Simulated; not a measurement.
# I2NaVCl6, BLYP: a self-consistent calculation at fixed positions

Program: an electronic-structure code (development build), plane waves with its own PAW datasets. The cell is a known structure type with other elements put in, at an estimated volume. It was generated, and needn't be a real material.

## Input

Lengths are in Å, energies in eV and positions fractional. Keys for the starting density, mixing and convergence are left out.

```yaml
crystal:
  lattice:
    - [0.0, 5.106006, 5.106006]
    - [5.106006, 0.0, 5.106006]
    - [5.106006, 5.106006, 0.0]
  atoms:
    - { symbol: I, position: [0.25, 0.25, 0.25] }
    - { symbol: I, position: [0.75, 0.75, 0.75] }
    - { symbol: Na, position: [0.5, 0.5, 0.5] }
    - { symbol: V, position: [0.0, 0.0, 0.0] }
    - { symbol: Cl, position: [0.23135, 0.76865, 0.76865] }
    - { symbol: Cl, position: [0.76865, 0.23135, 0.76865] }
    - { symbol: Cl, position: [0.76865, 0.23135, 0.23135] }
    - { symbol: Cl, position: [0.23135, 0.76865, 0.23135] }
    - { symbol: Cl, position: [0.76865, 0.76865, 0.23135] }
    - { symbol: Cl, position: [0.23135, 0.23135, 0.76865] }
kpoints:
  mp_grid: { grid: [3, 3, 3], shift: [0.0, 0.0, 0.0] }
magnetization:
  spin_polarized: false
scf:
  occupations: { method: fermi_dirac }
  lower_state_search: "off"
hamiltonian:
  pseudopotentials: { kind: paw }
  xc: blyp
basis:
  ecutwfc: 420
```

## Result

- Free energy: -25984.6788 eV per cell, -2598.4679 eV per atom (its zero depends on the PAW datasets)
- Energy extrapolated to zero smearing: -25984.5274 eV per cell
- Valence electrons: 98
- k-points at the start of the run: 4
- Spin: not polarised

Electrons near each atom are the smooth valence density's integral over a sphere (radii in Å: I 1.40, Na 1.40, V 1.40, Cl 1.28). The spheres may overlap, only waves up to 11 Å⁻¹ are summed, and the values aren't ionic charges.

| Atom | Electrons |
|---|---|
| I 1 | 14.88 |
| I 2 | 14.88 |
| Na 3 | 8.26 |
| V 4 | 12.12 |
| Cl 5 | 6.16 |
| Cl 6 | 6.16 |
| Cl 7 | 6.16 |
| Cl 8 | 6.16 |
| Cl 9 | 6.16 |
| Cl 10 | 6.16 |

Long-wave Fourier components of the smooth valence density, as its integral over the cell times exp(-iG·r), in electrons:

| h k l | d, Å | Re | Im |
|---|---|---|---|
| 0 0 1 | 5.896 | 7.29 | 0.00 |
| 0 1 0 | 5.896 | 7.29 | 0.00 |
| 1 0 0 | 5.896 | 7.29 | 0.00 |
| 1 1 1 | 5.896 | 7.29 | 0.00 |
| 0 1 1 | 5.106 | 2.00 | 0.00 |
| 1 0 1 | 5.106 | 2.00 | 0.00 |
| 1 1 0 | 5.106 | 2.00 | 0.00 |
| 0 1 -1 | 3.611 | 31.1 | 0.00 |
| 1 0 -1 | 3.611 | 31.1 | 0.00 |
| 1 1 2 | 3.611 | 31.1 | 0.00 |
| 1 2 1 | 3.611 | 31.1 | 0.00 |
| 1 -1 0 | 3.611 | 31.1 | 0.00 |
| 2 1 1 | 3.611 | 31.1 | 0.00 |
| 0 1 2 | 3.079 | 0.81 | 0.00 |

This state isn't known to be the ground state.
